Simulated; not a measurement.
# Dy2Ru2As2O2, PBE: a self-consistent calculation at fixed positions

Program: an electronic-structure code (development build), plane waves with its own PAW datasets. The cell is disordered. It was generated, and needn't be a real material.

## Input

Lengths are in Å, energies in eV and positions fractional. Keys for the starting density, mixing and convergence are left out.

```yaml
crystal:
  lattice:
    - [4.24454, -1.139129, -0.533842]
    - [0.198318, 5.492449, 0.161852]
    - [0.242281, 0.585631, 6.089988]
  atoms:
    - { symbol: Dy, position: [0.130129, 0.337067, 0.500539] }
    - { symbol: Dy, position: [0.751452, 0.776404, 0.395719] }
    - { symbol: Ru, position: [0.129243, 0.044402, 0.019068] }
    - { symbol: Ru, position: [0.038348, 0.579859, 0.890671] }
    - { symbol: As, position: [0.698386, 0.232329, 0.127514] }
    - { symbol: As, position: [0.604621, 0.971097, 0.790991] }
    - { symbol: O, position: [0.383434, 0.052392, 0.350717] }
    - { symbol: O, position: [0.659471, 0.35012, 0.687425] }
kpoints:
  mp_grid: { grid: [4, 4, 3], shift: [0.5, 0.5, 0.5] }
magnetization:
  spin_polarized: false
scf:
  occupations: { method: fermi_dirac }
  lower_state_search: "off"
hamiltonian:
  pseudopotentials: { kind: paw }
  xc: pbe
basis:
  ecutwfc: 420
```

## Result

- Free energy: -43807.6014 eV per cell, -5475.9502 eV per atom (its zero depends on the PAW datasets)
- Energy extrapolated to zero smearing: -43806.8250 eV per cell
- Valence electrons: 114
- k-points at the start of the run: 24
- Spin: not polarised

Electrons near each atom are the smooth valence density's integral over a sphere (radii in Å: Dy 1.40, Ru 1.40, As 1.40, O 0.95). The spheres may overlap, only waves up to 11 Å⁻¹ are summed, and the values aren't ionic charges.

| Atom | Electrons |
|---|---|
| Dy 1 | 17.97 |
| Dy 2 | 17.95 |
| Ru 3 | 15.14 |
| Ru 4 | 14.89 |
| As 5 | 14.37 |
| As 6 | 14.09 |
| O 7 | 5.59 |
| O 8 | 5.59 |

Long-wave Fourier components of the smooth valence density, as its integral over the cell times exp(-iG·r), in electrons:

| h k l | d, Å | Re | Im |
|---|---|---|---|
| 0 0 1 | 6.054 | 0.83 | 0.69 |
| 0 1 0 | 5.326 | 11.3 | -11.7 |
| 1 0 0 | 4.298 | 11.3 | 12.0 |
| 0 1 1 | 4.226 | 8.46 | -8.93 |
| 0 1 -1 | 3.805 | 13.7 | 3.20 |
| 1 -1 0 | 3.765 | -5.83 | 4.64 |
| 1 0 -1 | 3.647 | 0.56 | -1.98 |
| 1 -1 -1 | 3.428 | -14.1 | -2.94 |
| 1 0 1 | 3.378 | 8.32 | -1.20 |
| 1 1 0 | 3.040 | -27.3 | 4.43 |
| 0 0 2 | 3.027 | 13.9 | 15.4 |
| 1 -1 1 | 3.007 | -24.6 | -29.9 |
| 0 1 2 | 2.760 | -33.9 | -5.74 |
| 1 1 1 | 2.720 | 18.5 | -2.21 |

This state isn't known to be the ground state.
